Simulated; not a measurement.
# YGe2Cd2, r2SCAN: a self-consistent calculation at fixed positions

Program: an electronic-structure code (development build), plane waves with its own PAW datasets. The cell is a known structure type with other elements put in, then strained and with its atoms displaced. It was generated, and needn't be a real material.

## Input

Lengths are in Å, energies in eV and positions fractional. Keys for the starting density, mixing and convergence are left out.

```yaml
crystal:
  lattice:
    - [-0.012359, 4.454769, -0.0057]
    - [4.494953, -0.012359, -0.000823]
    - [2.242346, 2.228474, -5.75829]
  atoms:
    - { symbol: "Y", position: [0.027524, 0.005991, 0.996749] }
    - { symbol: Ge, position: [0.404315, 0.405772, 0.215548] }
    - { symbol: Ge, position: [0.617466, 0.611682, 0.768896] }
    - { symbol: Cd, position: [0.75491, 0.297858, 0.4984] }
    - { symbol: Cd, position: [0.238601, 0.763025, 0.485781] }
kpoints:
  mp_grid: { grid: [4, 4, 3], shift: [0.0, 0.0, 0.5] }
magnetization:
  spin_polarized: false
scf:
  occupations: { method: fermi_dirac }
  lower_state_search: "off"
hamiltonian:
  pseudopotentials: { kind: paw }
  xc: r2scan
basis:
  ecutwfc: 500
```

## Result

- Free energy: -29002.6433 eV per cell, -5800.5287 eV per atom (its zero depends on the PAW datasets)
- Energy extrapolated to zero smearing: -29002.6069 eV per cell
- Valence electrons: 79
- k-points at the start of the run: 26
- Spin: not polarised

Electrons near each atom are the smooth valence density's integral over a sphere (radii in Å: Y 1.40, Ge 1.40, Cd 1.40). The spheres may overlap, only waves up to 11 Å⁻¹ are summed, and the values aren't ionic charges.

| Atom | Electrons |
|---|---|
| Y 1 | 8.63 |
| Ge 2 | 12.98 |
| Ge 3 | 13.01 |
| Cd 4 | 18.85 |
| Cd 5 | 18.83 |

Long-wave Fourier components of the smooth valence density, as its integral over the cell times exp(-iG·r), in electrons:

| h k l | d, Å | Re | Im |
|---|---|---|---|
| 0 0 1 | 5.755 | -22.7 | -1.38 |
| 0 1 1 | 4.188 | -4.79 | -0.69 |
| 0 1 0 | 4.186 | -14.5 | 1.41 |
| 1 0 1 | 4.158 | -12.8 | -0.96 |
| 1 0 0 | 4.151 | -9.24 | 0.03 |
| 1 -1 0 | 3.173 | -1.86 | -6.91 |
| 1 1 1 | 3.155 | -1.99 | 0.79 |
| 0 1 2 | 2.919 | 10.7 | 0.92 |
| 0 1 -1 | 2.918 | 15.5 | -1.65 |
| 1 0 2 | 2.911 | 18.6 | 0.05 |
| 1 0 -1 | 2.903 | 13.6 | -2.01 |
| 0 0 2 | 2.877 | 13.0 | 1.03 |
| 1 -1 1 | 2.780 | 32.8 | 6.18 |
| 1 -1 -1 | 2.777 | 32.3 | 3.21 |

This state isn't known to be the ground state.
